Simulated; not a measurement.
# Na12Al4Ge8, a composed functional: a self-consistent calculation at fixed positions

Program: an electronic-structure code (development build), plane waves with its own PAW datasets. The cell is a slab in vacuum. It was generated, and needn't be a real material.

## Input

Lengths are in Å, energies in eV and positions fractional. Keys for the starting density, mixing and convergence are left out.

```yaml
crystal:
  lattice:
    - [7.916632, 0.0, 0.0]
    - [-2.681497, -5.981213, 0.0]
    - [0.0, 0.0, 27.35293983]
  atoms:
    - { symbol: Na, position: [0.840765, 0.443314, 0.41835872] }
    - { symbol: Na, position: [0.503167, 0.236561, 0.6137137] }
    - { symbol: Na, position: [0.013024, 0.487122, 0.31594827] }
    - { symbol: Na, position: [0.658955, 0.289626, 0.50749276] }
    - { symbol: Al, position: [0.823281, 0.891424, 0.42122883] }
    - { symbol: Al, position: [0.513026, 0.725191, 0.61204597] }
    - { symbol: Al, position: [0.001785, 0.997292, 0.31768151] }
    - { symbol: Al, position: [0.665154, 0.808397, 0.51466769] }
    - { symbol: Ge, position: [0.074479, 0.242799, 0.38985618] }
    - { symbol: Ge, position: [0.745666, 0.074501, 0.58806818] }
    - { symbol: Ge, position: [0.719297, 0.63856, 0.34667561] }
    - { symbol: Ge, position: [0.386502, 0.506598, 0.54179757] }
    - { symbol: Ge, position: [0.547411, 0.970281, 0.44828563] }
    - { symbol: Ge, position: [0.252979, 0.799579, 0.64370335] }
    - { symbol: Ge, position: [0.910526, 0.757253, 0.48283932] }
    - { symbol: Ge, position: [0.568651, 0.584437, 0.6892473] }
    - { symbol: Na, position: [0.405094, 0.511515, 0.42376594] }
    - { symbol: Na, position: [0.051631, 0.327762, 0.62607317] }
    - { symbol: Na, position: [0.046263, 0.185627, 0.49901549] }
    - { symbol: Na, position: [0.420932, 0.405526, 0.3107527] }
    - { symbol: Na, position: [0.215039, 0.905253, 0.40493477] }
    - { symbol: Na, position: [0.90359, 0.739763, 0.60357283] }
    - { symbol: Na, position: [0.558486, 0.948515, 0.33503591] }
    - { symbol: Na, position: [0.273066, 0.791254, 0.52277611] }
kpoints:
  mp_grid: { grid: [3, 3, 1], shift: [0.5, 0.5, 0.0] }
magnetization:
  spin_polarized: false
scf:
  occupations: { method: fermi_dirac, width: 0.0141 }
  lower_state_search: "off"
hamiltonian:
  pseudopotentials: { kind: paw }
  xc: { exchange: r2scan, correlation: pbesol }
efield:
  axis: 3
  dipole_correction: true
basis:
  ecutwfc: 500
```

## Result

- Free energy: -54515.0535 eV per cell, -2271.4606 eV per atom (its zero depends on the PAW datasets)
- Energy extrapolated to zero smearing: -54515.0506 eV per cell
- Valence electrons: 232
- k-points at the start of the run: 5
- Spin: not polarised

Electrons near each atom are the smooth valence density's integral over a sphere (radii in Å: Na 1.40, Al 1.40, Ge 1.40). The spheres may overlap, only waves up to 11 Å⁻¹ are summed, and the values aren't ionic charges.

| Atom | Electrons |
|---|---|
| Na 1 | 8.48 |
| Na 2 | 8.39 |
| Na 3 | 8.28 |
| Na 4 | 8.46 |
| Al 5 | 2.54 |
| Al 6 | 2.46 |
| Al 7 | 1.92 |
| Al 8 | 2.47 |
| Ge 9 | 13.12 |
| Ge 10 | 13.09 |
| Ge 11 | 13.04 |
| Ge 12 | 13.13 |
| Ge 13 | 13.12 |
| Ge 14 | 12.72 |
| Ge 15 | 13.42 |
| Ge 16 | 12.59 |
| Na 17 | 8.36 |
| Na 18 | 8.32 |
| Na 19 | 8.39 |
| Na 20 | 8.35 |
| Na 21 | 8.33 |
| Na 22 | 8.24 |
| Na 23 | 8.23 |
| Na 24 | 8.41 |

Long-wave Fourier components of the smooth valence density, as its integral over the cell times exp(-iG·r), in electrons:

| h k l | d, Å | Re | Im |
|---|---|---|---|
| 0 0 1 | 27.353 | -175 | -11.8 |
| 0 0 2 | 13.677 | 55.8 | 11.0 |
| 0 0 3 | 9.118 | 30.3 | -0.33 |
| 1 0 0 | 7.224 | -13.3 | 10.1 |
| 1 0 1 | 6.984 | 10.4 | -18.5 |
| 1 0 -1 | 6.984 | 1.03 | 3.51 |
| 0 0 4 | 6.838 | -37.6 | -5.35 |
| 1 0 2 | 6.388 | 0.50 | 13.4 |
| 1 0 -2 | 6.388 | 12.7 | -8.42 |
| 0 1 0 | 5.981 | -15.2 | 15.6 |
| 1 -1 0 | 5.957 | 7.04 | 12.7 |
| 0 1 1 | 5.843 | -4.81 | -5.97 |
| 0 1 -1 | 5.843 | 10.5 | -12.9 |
| 1 -1 1 | 5.821 | -0.22 | -14.9 |

This state isn't known to be the ground state.
